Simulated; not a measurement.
# C4N8, PBE: a self-consistent calculation at fixed positions

Program: an electronic-structure code (development build), plane waves with its own PAW datasets. The cell is a slab in vacuum. It was generated, and needn't be a real material.

## Input

Lengths are in Å, energies in eV and positions fractional. Keys for the starting density, mixing and convergence are left out.

```yaml
crystal:
  lattice:
    - [4.498613, 0.0, 0.0]
    - [0.010025, -5.827263, 0.0]
    - [0.0, 0.0, 12.583423]
  atoms:
    - { symbol: C, position: [0.959448, 0.330475, 0.213124] }
    - { symbol: C, position: [0.259492, 0.830306, 0.023533] }
    - { symbol: C, position: [0.773404, 0.657334, 0.033297] }
    - { symbol: C, position: [0.485106, 0.166452, 0.206699] }
    - { symbol: "N", position: [0.825527, 0.061548, 0.171517] }
    - { symbol: "N", position: [0.37626, 0.528091, 0.080069] }
    - { symbol: "N", position: [0.888941, 0.968504, 0.075398] }
    - { symbol: "N", position: [0.346324, 0.464867, 0.170351] }
    - { symbol: "N", position: [0.825594, 0.631597, 0.179472] }
    - { symbol: "N", position: [0.404314, 0.140219, 0.060278] }
    - { symbol: "N", position: [0.919539, 0.351229, 0.059148] }
    - { symbol: "N", position: [0.30867, 0.853278, 0.189101] }
kpoints:
  mp_grid: { grid: [4, 3, 1], shift: [0.0, 0.5, 0.0] }
magnetization:
  spin_polarized: false
scf:
  occupations: { method: fermi_dirac }
  lower_state_search: "off"
hamiltonian:
  pseudopotentials: { kind: paw }
  xc: pbe
basis:
  ecutwfc: 420
```

## Result

- Free energy: -4034.7647 eV per cell, -336.2304 eV per atom (its zero depends on the PAW datasets)
- Energy extrapolated to zero smearing: -4034.6674 eV per cell
- Valence electrons: 56
- k-points at the start of the run: 7
- Spin: not polarised

Electrons near each atom are the smooth valence density's integral over a sphere (radii in Å: C 1.06, N 1.02). The spheres may overlap, only waves up to 11 Å⁻¹ are summed, and the values aren't ionic charges.

| Atom | Electrons |
|---|---|
| C 1 | 3.27 |
| C 2 | 3.09 |
| C 3 | 3.19 |
| C 4 | 3.35 |
| N 5 | 5.07 |
| N 6 | 5.31 |
| N 7 | 4.89 |
| N 8 | 5.33 |
| N 9 | 4.33 |
| N 10 | 4.30 |
| N 11 | 4.30 |
| N 12 | 4.21 |

Long-wave Fourier components of the smooth valence density, as its integral over the cell times exp(-iG·r), in electrons:

| h k l | d, Å | Re | Im |
|---|---|---|---|
| 0 0 1 | 12.583 | 35.6 | -34.4 |
| 0 0 2 | 6.292 | 1.01 | -33.1 |
| 0 1 0 | 5.827 | -0.55 | -1.25 |
| 0 1 1 | 5.288 | -2.67 | 1.06 |
| 0 1 -1 | 5.288 | 2.02 | -0.01 |
| 1 0 0 | 4.499 | 0.50 | -0.05 |
| 0 1 2 | 4.275 | -1.04 | 3.04 |
| 0 1 -2 | 4.275 | 1.46 | 1.57 |
| 1 0 1 | 4.236 | 0.78 | -0.19 |
| 1 0 -1 | 4.236 | 0.26 | -0.18 |
| 0 0 3 | 4.194 | -9.74 | -10.1 |
| 1 0 2 | 3.659 | 0.93 | -0.50 |
| 1 0 -2 | 3.659 | 0.36 | -0.37 |
| 1 1 0 | 3.564 | 1.50 | 1.21 |

This state isn't known to be the ground state.
